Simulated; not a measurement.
# K2B2O8, PBE: a self-consistent calculation at fixed positions

Program: an electronic-structure code (development build), plane waves with its own PAW datasets. The cell is a known structure type with other elements put in, then strained and with its atoms displaced. It was generated, and needn't be a real material.

## Input

Lengths are in Å, energies in eV and positions fractional. Keys for the starting density, mixing and convergence are left out.

```yaml
crystal:
  lattice:
    - [0.068288, 5.495097, -0.021872]
    - [5.492765, 0.068288, -0.004813]
    - [2.785873, 2.805993, -6.092154]
  atoms:
    - { symbol: K, position: [0.112205, 0.359065, 0.257381] }
    - { symbol: K, position: [0.861437, 0.634238, 0.749928] }
    - { symbol: B, position: [0.369381, 0.126232, 0.74526] }
    - { symbol: B, position: [0.623053, 0.866143, 0.255036] }
    - { symbol: O, position: [0.409764, 0.261194, 0.920197] }
    - { symbol: O, position: [0.770271, 0.664843, 0.405486] }
    - { symbol: O, position: [0.172281, 0.813174, 0.907522] }
    - { symbol: O, position: [0.327891, 0.913075, 0.403296] }
    - { symbol: O, position: [0.589443, 0.751841, 0.085068] }
    - { symbol: O, position: [0.243651, 0.329999, 0.583965] }
    - { symbol: O, position: [0.831042, 0.180876, 0.084469] }
    - { symbol: O, position: [0.67185, 0.061524, 0.584143] }
kpoints:
  mp_grid: { grid: [4, 4, 3], shift: [0.0, 0.0, 0.0] }
magnetization:
  spin_polarized: false
scf:
  occupations: { method: fermi_dirac }
  lower_state_search: "off"
hamiltonian:
  pseudopotentials: { kind: paw }
  xc: pbe
basis:
  ecutwfc: 420
```

## Result

- Free energy: -7908.9939 eV per cell, -659.0828 eV per atom (its zero depends on the PAW datasets)
- Energy extrapolated to zero smearing: -7908.5952 eV per cell
- Valence electrons: 72
- k-points at the start of the run: 26
- Spin: not polarised

Electrons near each atom are the smooth valence density's integral over a sphere (radii in Å: K 1.40, B 1.15, O 0.95). The spheres may overlap, only waves up to 11 Å⁻¹ are summed, and the values aren't ionic charges.

| Atom | Electrons |
|---|---|
| K 1 | 7.89 |
| K 2 | 7.88 |
| B 3 | 2.85 |
| B 4 | 3.08 |
| O 5 | 5.29 |
| O 6 | 5.36 |
| O 7 | 5.31 |
| O 8 | 5.37 |
| O 9 | 5.35 |
| O 10 | 5.37 |
| O 11 | 5.29 |
| O 12 | 5.33 |

Long-wave Fourier components of the smooth valence density, as its integral over the cell times exp(-iG·r), in electrons:

| h k l | d, Å | Re | Im |
|---|---|---|---|
| 0 0 1 | 6.079 | -0.19 | -0.60 |
| 1 0 1 | 5.021 | 1.18 | -0.41 |
| 0 1 1 | 5.008 | -0.08 | -0.46 |
| 0 1 0 | 5.002 | 1.88 | 0.66 |
| 1 0 0 | 4.991 | -1.02 | 0.62 |
| 1 1 1 | 3.933 | -0.98 | 0.11 |
| 1 -1 0 | 3.837 | 0.70 | 0.63 |
| 1 1 2 | 3.312 | 15.7 | 2.93 |
| 1 1 0 | 3.292 | -17.5 | -0.79 |
| 1 0 2 | 3.274 | 1.26 | 0.38 |
| 0 1 2 | 3.263 | -1.88 | -2.00 |
| 0 1 -1 | 3.258 | -0.09 | 0.05 |
| 1 -1 1 | 3.251 | 14.8 | 0.75 |
| 1 0 -1 | 3.249 | -1.34 | 0.70 |

This state isn't known to be the ground state.
